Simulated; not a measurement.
# TeO2K2, a composed functional: a self-consistent calculation at fixed positions

Program: an electronic-structure code (development build), plane waves with its own PAW datasets. The cell is a known structure type with other elements put in, at an estimated volume, with no exact symmetry. It was generated, and needn't be a real material.

## Input

Lengths are in Å, energies in eV and positions fractional. Keys for the starting density, mixing and convergence are left out.

```yaml
crystal:
  lattice:
    - [-0.16174746, 4.15941058, 0.00723638]
    - [4.17107636, -0.16174746, -0.00149746]
    - [2.00703259, 1.9873837, -6.54330077]
  atoms:
    - { symbol: Te, position: [0.972008, 0.095122, 0.979228] }
    - { symbol: O, position: [0.230591, 0.722085, 0.466397] }
    - { symbol: O, position: [0.739143, 0.253885, 0.481383] }
    - { symbol: K, position: [0.380672, 0.316631, 0.282839] }
    - { symbol: K, position: [0.709604, 0.669909, 0.680903] }
kpoints:
  mp_grid: { grid: [5, 5, 3], shift: [0.5, 0.5, 0.0] }
magnetization:
  spin_polarized: false
scf:
  occupations: { method: fermi_dirac }
  lower_state_search: "off"
hamiltonian:
  pseudopotentials: { kind: paw }
  xc: { exchange: r2scan, correlation: pbe }
basis:
  ecutwfc: 500
```

## Result

- Free energy: -11210.0076 eV per cell, -2242.0015 eV per atom (its zero depends on the PAW datasets)
- Energy extrapolated to zero smearing: -11209.8493 eV per cell
- Valence electrons: 46
- k-points at the start of the run: 38
- Spin: not polarised

Electrons near each atom are the smooth valence density's integral over a sphere (radii in Å: Te 1.40, O 0.95, K 1.40). The spheres may overlap, only waves up to 11 Å⁻¹ are summed, and the values aren't ionic charges.

| Atom | Electrons |
|---|---|
| Te 1 | 13.88 |
| O 2 | 5.37 |
| O 3 | 5.36 |
| K 4 | 8.03 |
| K 5 | 8.02 |

Long-wave Fourier components of the smooth valence density, as its integral over the cell times exp(-iG·r), in electrons:

| h k l | d, Å | Re | Im |
|---|---|---|---|
| 0 0 1 | 6.546 | -2.36 | -0.63 |
| 0 1 1 | 3.967 | 2.89 | -6.17 |
| 0 1 0 | 3.966 | 2.84 | -6.76 |
| 1 0 0 | 3.960 | 5.36 | 3.81 |
| 1 0 1 | 3.952 | 2.07 | 4.61 |
| 0 0 2 | 3.273 | 9.87 | 3.59 |
| 1 -1 0 | 3.060 | 7.59 | 3.17 |
| 0 1 2 | 3.013 | 16.0 | -1.36 |
| 1 0 -1 | 3.013 | 18.7 | -3.41 |
| 0 1 -1 | 3.011 | 17.5 | -7.02 |
| 1 0 2 | 3.002 | 18.8 | 3.89 |
| 1 1 1 | 2.831 | 9.61 | -6.48 |
| 1 -1 -1 | 2.775 | 13.1 | 4.96 |
| 1 -1 1 | 2.769 | 9.98 | 9.08 |

This state isn't known to be the ground state.
